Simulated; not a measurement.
# O4Mo2, PBE with spin-orbit coupling: a self-consistent calculation at fixed positions

Program: an electronic-structure code (development build), plane waves with its own PAW datasets. The cell is strained, with displaced atoms. It was generated, and needn't be a real material.

## Input

Lengths are in Å, energies in eV and positions fractional. Keys for the starting density, mixing and convergence are left out.

```yaml
crystal:
  lattice:
    - [4.942727, 0.030014, -0.015507]
    - [0.030014, 4.920055, -0.073866]
    - [-0.009001, -0.042875, 2.914822]
  atoms:
    - { symbol: O, position: [0.278021, 0.303689, 0.075676] }
    - { symbol: O, position: [0.240612, 0.82622, 0.560225] }
    - { symbol: O, position: [0.672023, 0.672659, 0.968254] }
    - { symbol: O, position: [0.820469, 0.204238, 0.518203] }
    - { symbol: Mo, position: [0.987267, 0.026772, 0.998038], spin: 2, spin_axis: [-0.00309, -0.01471, 0.99989] }
    - { symbol: Mo, position: [0.488988, 0.525925, 0.531687], spin: -2, spin_axis: [-0.00309, -0.01471, 0.99989] }
kpoints:
  mp_grid: { grid: [4, 4, 6], shift: [0.5, 0.0, 0.5] }
magnetization:
  noncollinear: true
  spin_orbit: true
scf:
  occupations: { method: gaussian, width: 0.0375 }
hamiltonian:
  pseudopotentials: { kind: paw_fr }
  xc: pbe
basis:
  ecutwfc: 420
```

## Result

- Free energy: -12183.0084 eV per cell, -2030.5014 eV per atom (its zero depends on the PAW datasets)
- Energy extrapolated to zero smearing: -12183.0072 eV per cell
- Valence electrons: 52
- k-points at the start of the run: 96
- Spin: spinor wavefunctions
- Total spin moment of the cell: about (0.0, 0.0, 0.0) μB

Electrons near each atom are the smooth valence density's integral over a sphere (radii in Å: O 0.95, Mo 1.40). The spheres may overlap, only waves up to 11 Å⁻¹ are summed, and the values aren't ionic charges. The spin moments are the program's own, under a smooth weight round each atom that overlaps its neighbours', so an atom can show some of a neighbour's spin and they needn't add up to the total.

| Atom | Electrons | Spin moment (x, y, z), μB |
|---|---|---|
| O 1 | 5.72 | 0.00, 0.00, 0.00 |
| O 2 | 5.73 | 0.00, 0.00, 0.00 |
| O 3 | 5.91 | 0.00, 0.00, -0.01 |
| O 4 | 5.83 | -0.01, 0.00, 0.01 |
| Mo 5 | 13.28 | -0.03, 0.00, 0.03 |
| Mo 6 | 13.71 | 0.02, 0.00, -0.02 |

Long-wave Fourier components of the smooth valence density, as the integral over the cell of the density times exp(-iG·r), in electrons:

| h k l | d, Å | Re | Im |
|---|---|---|---|
| 1 0 0 | 4.942 | -0.84 | -1.03 |
| 0 1 0 | 4.918 | -0.28 | -0.78 |
| 1 1 0 | 3.507 | 19.6 | -5.95 |
| 1 -1 0 | 3.465 | 18.6 | 5.67 |
| 0 0 1 | 2.914 | -0.08 | 2.56 |
| 0 1 -1 | 2.540 | 10.0 | -1.34 |
| 1 0 -1 | 2.517 | 9.38 | 1.91 |
| 1 0 1 | 2.504 | 6.67 | 0.06 |
| 0 1 1 | 2.475 | 2.95 | -1.52 |
| 2 0 0 | 2.471 | 0.15 | 2.50 |
| 0 2 0 | 2.459 | 0.98 | -3.78 |
| 1 1 -1 | 2.270 | -13.0 | -3.24 |
| 1 -1 1 | 2.249 | 12.3 | -1.26 |
| 2 1 0 | 2.219 | 6.45 | 2.08 |

This state isn't known to be the ground state.
